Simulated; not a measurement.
# Ag2GdIn, r2SCAN: a self-consistent calculation at fixed positions

Program: an electronic-structure code (development build), plane waves with its own PAW datasets. The cell is strained, with displaced atoms. It was generated, and needn't be a real material.

## Input

Lengths are in Å, energies in eV and positions fractional. Keys for the starting density, mixing and convergence are left out.

```yaml
crystal:
  lattice:
    - [0.037143, 3.515068, 3.51442]
    - [3.674396, 0.047055, 3.504507]
    - [3.660339, 3.491099, 0.061112]
  atoms:
    - { symbol: Ag, position: [0.236631, 0.225791, 0.277958] }
    - { symbol: Ag, position: [0.702667, 0.776295, 0.764109] }
    - { symbol: Gd, position: [0.036584, 0.984985, 0.98905] }
    - { symbol: In, position: [0.608631, 0.429912, 0.517866] }
kpoints:
  mp_grid: { grid: [5, 5, 5], shift: [0.5, 0.0, 0.0] }
magnetization:
  spin_polarized: false
scf:
  occupations: { method: fermi_dirac }
  lower_state_search: standard
hamiltonian:
  pseudopotentials: { kind: paw }
  xc: r2scan
basis:
  ecutwfc: 500
```

## Result

- Free energy: -30158.8193 eV per cell, -7539.7048 eV per atom (its zero depends on the PAW datasets)
- Energy extrapolated to zero smearing: -30158.7327 eV per cell
- Valence electrons: 69
- k-points at the start of the run: 63
- Spin: not polarised

Electrons near each atom are the smooth valence density's integral over a sphere (radii in Å: Ag 1.40, Gd 1.40, In 1.40). The spheres may overlap, only waves up to 11 Å⁻¹ are summed, and the values aren't ionic charges.

| Atom | Electrons |
|---|---|
| Ag 1 | 18.18 |
| Ag 2 | 18.17 |
| Gd 3 | 15.89 |
| In 4 | 11.56 |

Long-wave Fourier components of the smooth valence density, as its integral over the cell times exp(-iG·r), in electrons:

| h k l | d, Å | Re | Im |
|---|---|---|---|
| 1 1 1 | 4.136 | 3.88 | 2.43 |
| 1 0 0 | 4.080 | 2.17 | 2.39 |
| 0 1 0 | 4.061 | 9.14 | -2.84 |
| 0 0 1 | 4.040 | 2.25 | 2.13 |
| 0 1 1 | 3.648 | -7.74 | 8.78 |
| 1 0 1 | 3.479 | -9.91 | -9.61 |
| 1 1 0 | 3.478 | -7.38 | -8.76 |
| 1 2 1 | 2.536 | 36.9 | 1.77 |
| 1 1 2 | 2.526 | 36.4 | -4.59 |
| 1 -1 0 | 2.510 | 31.7 | -4.35 |
| 1 0 -1 | 2.500 | 34.2 | 0.91 |
| 2 1 1 | 2.485 | 32.3 | -2.73 |
| 0 1 -1 | 2.435 | 34.3 | 5.99 |
| 1 2 2 | 2.197 | 4.54 | 0.68 |

This state isn't known to be the ground state.
